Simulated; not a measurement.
# Te2KNi2, r2SCAN0: a self-consistent calculation at fixed positions

Program: an electronic-structure code (development build), plane waves with its own PAW datasets. The cell is a known structure type with other elements put in, then strained and with its atoms displaced. It was generated, and needn't be a real material.

## Input

Lengths are in Å, energies in eV and positions fractional. Keys for the starting density, mixing and convergence are left out.

```yaml
crystal:
  lattice:
    - [0.023042, 4.172496, 0.03234]
    - [4.11874, 0.023042, -0.047163]
    - [2.152091, 2.04209, -7.264305]
  atoms:
    - { symbol: Te, position: [0.343515, 0.381741, 0.264292] }
    - { symbol: Te, position: [0.643599, 0.617497, 0.71966] }
    - { symbol: K, position: [0.003548, 0.011454, 0.000203] }
    - { symbol: Ni, position: [0.756162, 0.227086, 0.506768] }
    - { symbol: Ni, position: [0.249967, 0.745191, 0.502254] }
kpoints:
  mp_grid: { grid: [3, 3, 2], shift: [0, 0, 0] }
magnetization:
  spin_polarized: false
scf:
  occupations: { method: gaussian, width: 0.0344 }
hamiltonian:
  pseudopotentials: { kind: paw }
  xc: r2scan0
basis:
  ecutwfc: 500
```

## Result

The hybrid ran on the mesh above. Its free energy and density were then corrected to a 5×5×3 mesh, by adding the change that an r2SCAN run showed between the two meshes.

- Free energy: -27217.9008 eV per cell, -5443.5802 eV per atom (its zero depends on the PAW datasets)
- Valence electrons: 77
- k-points at the start of the run: 10
- Spin: not polarised

Electrons near each atom are the smooth valence density's integral over a sphere (radii in Å: Te 1.40, K 1.40, Ni 1.38). The spheres may overlap, only waves up to 11 Å⁻¹ are summed, and the values aren't ionic charges.

| Atom | Electrons |
|---|---|
| Te 1 | 14.13 |
| Te 2 | 14.22 |
| K 3 | 7.87 |
| Ni 4 | 17.49 |
| Ni 5 | 17.47 |

Long-wave Fourier components of the smooth valence density, as its integral over the cell times exp(-iG·r), in electrons:

| h k l | d, Å | Re | Im |
|---|---|---|---|
| 0 0 1 | 7.255 | -30.3 | 0.74 |
| 1 0 0 | 4.026 | -6.81 | -0.71 |
| 1 0 1 | 3.993 | -11.4 | -1.60 |
| 0 1 1 | 3.985 | -8.15 | -1.21 |
| 0 1 0 | 3.938 | -9.07 | -0.35 |
| 0 0 2 | 3.627 | 14.5 | -3.83 |
| 1 0 -1 | 3.184 | 22.5 | -0.28 |
| 0 1 2 | 3.171 | 23.5 | 1.44 |
| 1 0 2 | 3.135 | 21.6 | 1.92 |
| 0 1 -1 | 3.101 | 17.9 | -1.31 |
| 1 1 1 | 2.947 | -3.79 | 0.18 |
| 1 -1 0 | 2.914 | -3.86 | 3.79 |
| 1 1 2 | 2.736 | 27.9 | -0.56 |
| 1 -1 -1 | 2.730 | 24.8 | -1.72 |

This state isn't known to be the ground state.
